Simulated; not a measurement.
# Ir2, r2SCAN: a self-consistent calculation at fixed positions

Program: an electronic-structure code (development build), plane waves with its own PAW datasets. The cell is a known structure type with other elements put in, at an estimated volume. It was generated, and needn't be a real material.

## Input

Lengths are in Å, energies in eV and positions fractional. Keys for the starting density, mixing and convergence are left out.

```yaml
crystal:
  lattice:
    - [1.423756, 2.466014, 0.0]
    - [-1.423756, 2.466014, 0.0]
    - [0.0, 0.0, 4.505315]
  atoms:
    - { symbol: Ir, position: [0.33333, 0.33334, 0.25] }
    - { symbol: Ir, position: [0.66666, 0.66667, 0.75] }
kpoints:
  mp_grid: { grid: [7, 7, 4], shift: [0.0, 0.0, 0.5] }
magnetization:
  spin_polarized: false
scf:
  occupations: { method: gaussian, width: 0.0345 }
  lower_state_search: "off"
hamiltonian:
  pseudopotentials: { kind: paw }
  xc: r2scan
basis:
  ecutwfc: 500
```

## Result

- Free energy: -23896.9242 eV per cell, -11948.4621 eV per atom (its zero depends on the PAW datasets)
- Energy extrapolated to zero smearing: -23896.9227 eV per cell
- Valence electrons: 34
- k-points at the start of the run: 16
- Spin: not polarised

Electrons near each atom are the smooth valence density's integral over a sphere (radii in Å: Ir 1.40). The spheres may overlap, only waves up to 11 Å⁻¹ are summed, and the values aren't ionic charges.

| Atom | Electrons |
|---|---|
| Ir 1 | 15.91 |
| Ir 2 | 15.91 |

Long-wave Fourier components of the smooth valence density, as its integral over the cell times exp(-iG·r), in electrons:

| h k l | d, Å | Re | Im |
|---|---|---|---|
| 0 1 0 | 2.466 | -7.88 | 0.00 |
| 1 0 0 | 2.466 | -7.88 | 0.00 |
| 1 1 0 | 2.466 | -7.88 | 0.00 |
| 0 0 2 | 2.253 | -13.8 | 0.00 |
| 0 1 1 | 2.163 | -11.2 | 0.00 |
| 0 1 -1 | 2.163 | 11.2 | 0.00 |
| 1 0 1 | 2.163 | -11.2 | 0.00 |
| 1 0 -1 | 2.163 | 11.2 | 0.00 |
| 1 1 1 | 2.163 | 11.2 | 0.00 |
| 1 1 -1 | 2.163 | -11.2 | 0.00 |
| 0 1 2 | 1.663 | 3.83 | 0.00 |
| 0 1 -2 | 1.663 | 3.83 | 0.00 |
| 1 0 2 | 1.663 | 3.83 | 0.00 |
| 1 0 -2 | 1.663 | 3.83 | 0.00 |

This state isn't known to be the ground state.
